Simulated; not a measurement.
# Tl4S4, r2SCAN: a self-consistent calculation at fixed positions

Program: an electronic-structure code (development build), plane waves with its own PAW datasets. The cell is a slab in vacuum. It was generated, and needn't be a real material.

## Input

Lengths are in Å, energies in eV and positions fractional. Keys for the starting density, mixing and convergence are left out.

```yaml
crystal:
  lattice:
    - [6.328468, 0.0, 0.0]
    - [-1.713903, -6.039387, 0.0]
    - [0.0, 0.0, 13.249562]
  atoms:
    - { symbol: Tl, position: [0.364151, 0.602136, 0.106086] }
    - { symbol: Tl, position: [0.212081, 0.833793, 0.286468] }
    - { symbol: Tl, position: [0.686799, 0.322288, 0.27512] }
    - { symbol: Tl, position: [0.909272, 0.10235, 0.106332] }
    - { symbol: S, position: [0.766531, 0.576678, 0.067976] }
    - { symbol: S, position: [0.228605, 0.489028, 0.264558] }
    - { symbol: S, position: [0.828435, 0.874795, 0.295532] }
    - { symbol: S, position: [0.362498, 0.020478, 0.111832] }
kpoints:
  mp_grid: { grid: [3, 3, 1], shift: [0.5, 0.0, 0.0] }
magnetization:
  spin_polarized: false
scf:
  occupations: { method: gaussian, width: 0.0176 }
  lower_state_search: "off"
hamiltonian:
  pseudopotentials: { kind: paw }
  xc: r2scan
basis:
  ecutwfc: 500
```

## Result

- Free energy: -49455.9258 eV per cell, -6181.9907 eV per atom (its zero depends on the PAW datasets)
- Energy extrapolated to zero smearing: -49455.9258 eV per cell
- Valence electrons: 76
- k-points at the start of the run: 5
- Spin: not polarised

Electrons near each atom are the smooth valence density's integral over a sphere (radii in Å: Tl 1.40, S 1.32). The spheres may overlap, only waves up to 11 Å⁻¹ are summed, and the values aren't ionic charges.

| Atom | Electrons |
|---|---|
| Tl 1 | 11.34 |
| Tl 2 | 11.46 |
| Tl 3 | 11.16 |
| Tl 4 | 11.18 |
| S 5 | 5.07 |
| S 6 | 5.56 |
| S 7 | 5.17 |
| S 8 | 5.19 |

Long-wave Fourier components of the smooth valence density, as its integral over the cell times exp(-iG·r), in electrons:

| h k l | d, Å | Re | Im |
|---|---|---|---|
| 0 0 1 | 13.250 | 22.4 | -57.3 |
| 0 0 2 | 6.625 | -20.4 | -18.4 |
| 1 0 0 | 6.088 | 0.76 | -1.79 |
| 0 1 0 | 6.039 | -0.17 | 4.41 |
| 1 0 1 | 5.532 | -3.63 | -0.78 |
| 1 0 -1 | 5.532 | 1.55 | 0.59 |
| 0 1 1 | 5.495 | 1.66 | -0.43 |
| 0 1 -1 | 5.495 | -4.13 | 0.48 |
| 1 -1 0 | 5.029 | -6.12 | 2.58 |
| 1 -1 1 | 4.701 | 3.58 | 17.6 |
| 1 -1 -1 | 4.701 | 4.88 | 2.36 |
| 1 0 2 | 4.483 | -2.46 | 4.39 |
| 1 0 -2 | 4.483 | 1.40 | 1.04 |
| 0 1 2 | 4.463 | -2.04 | 0.00 |

This state isn't known to be the ground state.
